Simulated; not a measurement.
# K3Au3Sb2, PBE: a self-consistent calculation at fixed positions

Program: an electronic-structure code (development build), plane waves with its own PAW datasets. The cell is strained, with displaced atoms. It was generated, and needn't be a real material.

## Input

Lengths are in Å, energies in eV and positions fractional. Keys for the starting density, mixing and convergence are left out.

```yaml
crystal:
  lattice:
    - [6.141841, 0.095358, -0.049054]
    - [-2.988338, 5.227708, 0.080694]
    - [-3.100166, 1.785845, 7.135464]
  atoms:
    - { symbol: K, position: [0.551782, 0.52256, 0.463405] }
    - { symbol: Au, position: [0.442281, 0.03124, 0.011334] }
    - { symbol: Au, position: [0.949175, 0.449942, 0.972929] }
    - { symbol: Au, position: [0.536235, 0.470115, 0.037395] }
    - { symbol: Sb, position: [0.185778, 0.749196, 0.715507] }
    - { symbol: Sb, position: [0.683701, 0.184828, 0.26272] }
    - { symbol: K, position: [0.043177, 0.853832, 0.238066] }
    - { symbol: K, position: [0.931219, 0.116955, 0.725989] }
kpoints:
  mp_grid: { grid: [4, 4, 3], shift: [0.5, 0.0, 0.5] }
magnetization:
  spin_polarized: false
scf:
  occupations: { method: fermi_dirac }
  lower_state_search: "off"
hamiltonian:
  pseudopotentials: { kind: paw }
  xc: pbe
basis:
  ecutwfc: 420
```

## Result

- Free energy: -57029.1686 eV per cell, -7128.6461 eV per atom (its zero depends on the PAW datasets)
- Energy extrapolated to zero smearing: -57029.1679 eV per cell
- Valence electrons: 114
- k-points at the start of the run: 24
- Spin: not polarised

Electrons near each atom are the smooth valence density's integral over a sphere (radii in Å: K 1.40, Au 1.40, Sb 1.40). The spheres may overlap, only waves up to 11 Å⁻¹ are summed, and the values aren't ionic charges.

| Atom | Electrons |
|---|---|
| K 1 | 7.84 |
| Au 2 | 18.23 |
| Au 3 | 17.89 |
| Au 4 | 18.25 |
| Sb 5 | 13.20 |
| Sb 6 | 14.00 |
| K 7 | 7.89 |
| K 8 | 7.89 |

Long-wave Fourier components of the smooth valence density, as its integral over the cell times exp(-iG·r), in electrons:

| h k l | d, Å | Re | Im |
|---|---|---|---|
| 0 0 1 | 7.090 | 39.0 | -4.40 |
| 1 0 0 | 5.211 | -8.90 | 6.21 |
| 1 -1 -1 | 5.112 | -7.80 | -8.47 |
| 0 1 0 | 5.092 | -7.79 | -8.06 |
| 1 0 -1 | 4.807 | -26.6 | -16.1 |
| 0 1 1 | 4.765 | -21.0 | -14.5 |
| 1 -1 0 | 4.651 | -25.3 | -20.4 |
| 1 -1 -2 | 3.777 | 10.6 | -4.54 |
| 1 0 1 | 3.775 | 6.54 | 16.9 |
| 0 1 -1 | 3.704 | 3.33 | -8.56 |
| 0 0 2 | 3.545 | 12.3 | -6.24 |
| 0 1 2 | 3.346 | -21.3 | -12.1 |
| 1 0 -2 | 3.342 | -19.4 | -2.58 |
| 1 -1 1 | 3.262 | -22.7 | -15.2 |

This state isn't known to be the ground state.
